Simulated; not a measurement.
# Co2Ge4, PBEsol: a self-consistent calculation at fixed positions

Program: an electronic-structure code (development build), plane waves with its own PAW datasets. The cell is a known structure type with other elements put in, at an estimated volume. It was generated, and needn't be a real material.

## Input

Lengths are in Å, energies in eV and positions fractional. Keys for the starting density, mixing and convergence are left out.

```yaml
crystal:
  lattice:
    - [0.0, 4.642327, 0.0]
    - [0.0, -2.321164, 4.28338]
    - [4.036083, 2.321164, 0.0]
  atoms:
    - { symbol: Co, position: [0.0, 0.0, 0.0] }
    - { symbol: Co, position: [0.25, 0.5, 0.5] }
    - { symbol: Ge, position: [0.67, 0.0, 0.66] }
    - { symbol: Ge, position: [0.33, 0.0, 0.34] }
    - { symbol: Ge, position: [0.58, 0.5, 0.84] }
    - { symbol: Ge, position: [0.92, 0.5, 0.16] }
kpoints:
  mp_grid: { grid: [5, 4, 5], shift: [0.0, 0.0, 0.0] }
magnetization:
  spin_polarized: false
scf:
  occupations: { method: methfessel_paxton, width: 0.1887 }
  lower_state_search: "off"
hamiltonian:
  pseudopotentials: { kind: paw }
  xc: pbesol
basis:
  ecutwfc: 420
```

## Result

- Free energy: -27198.8683 eV per cell, -4533.1447 eV per atom (its zero depends on the PAW datasets)
- Energy extrapolated to zero smearing: -27198.8696 eV per cell
- Valence electrons: 90
- k-points at the start of the run: 33
- Spin: not polarised

Electrons near each atom are the smooth valence density's integral over a sphere (radii in Å: Co 1.39, Ge 1.40). The spheres may overlap, only waves up to 11 Å⁻¹ are summed, and the values aren't ionic charges.

| Atom | Electrons |
|---|---|
| Co 1 | 16.86 |
| Co 2 | 16.86 |
| Ge 3 | 13.26 |
| Ge 4 | 13.26 |
| Ge 5 | 13.26 |
| Ge 6 | 13.26 |

Long-wave Fourier components of the smooth valence density, as its integral over the cell times exp(-iG·r), in electrons:

| h k l | d, Å | Re | Im |
|---|---|---|---|
| 1 -1 0 | 3.642 | 3.52 | 3.52 |
| 1 -1 1 | 3.642 | 3.52 | -3.52 |
| 1 0 0 | 3.642 | 3.52 | -3.52 |
| 1 0 1 | 3.642 | 3.52 | 3.52 |
| 0 1 1 | 2.938 | 4.57 | 0.00 |
| 0 1 -1 | 2.938 | 4.57 | 0.00 |
| 1 1 1 | 2.329 | 2.91 | -2.91 |
| 1 -2 0 | 2.329 | 2.91 | -2.91 |
| 1 -2 1 | 2.329 | 2.91 | 2.91 |
| 1 1 0 | 2.329 | 2.91 | 2.91 |
| 1 0 2 | 2.247 | 26.5 | -26.5 |
| 1 0 -1 | 2.247 | 26.5 | 26.5 |
| 1 -1 2 | 2.247 | 26.5 | 26.5 |
| 1 -1 -1 | 2.247 | 26.5 | -26.5 |

This state isn't known to be the ground state.
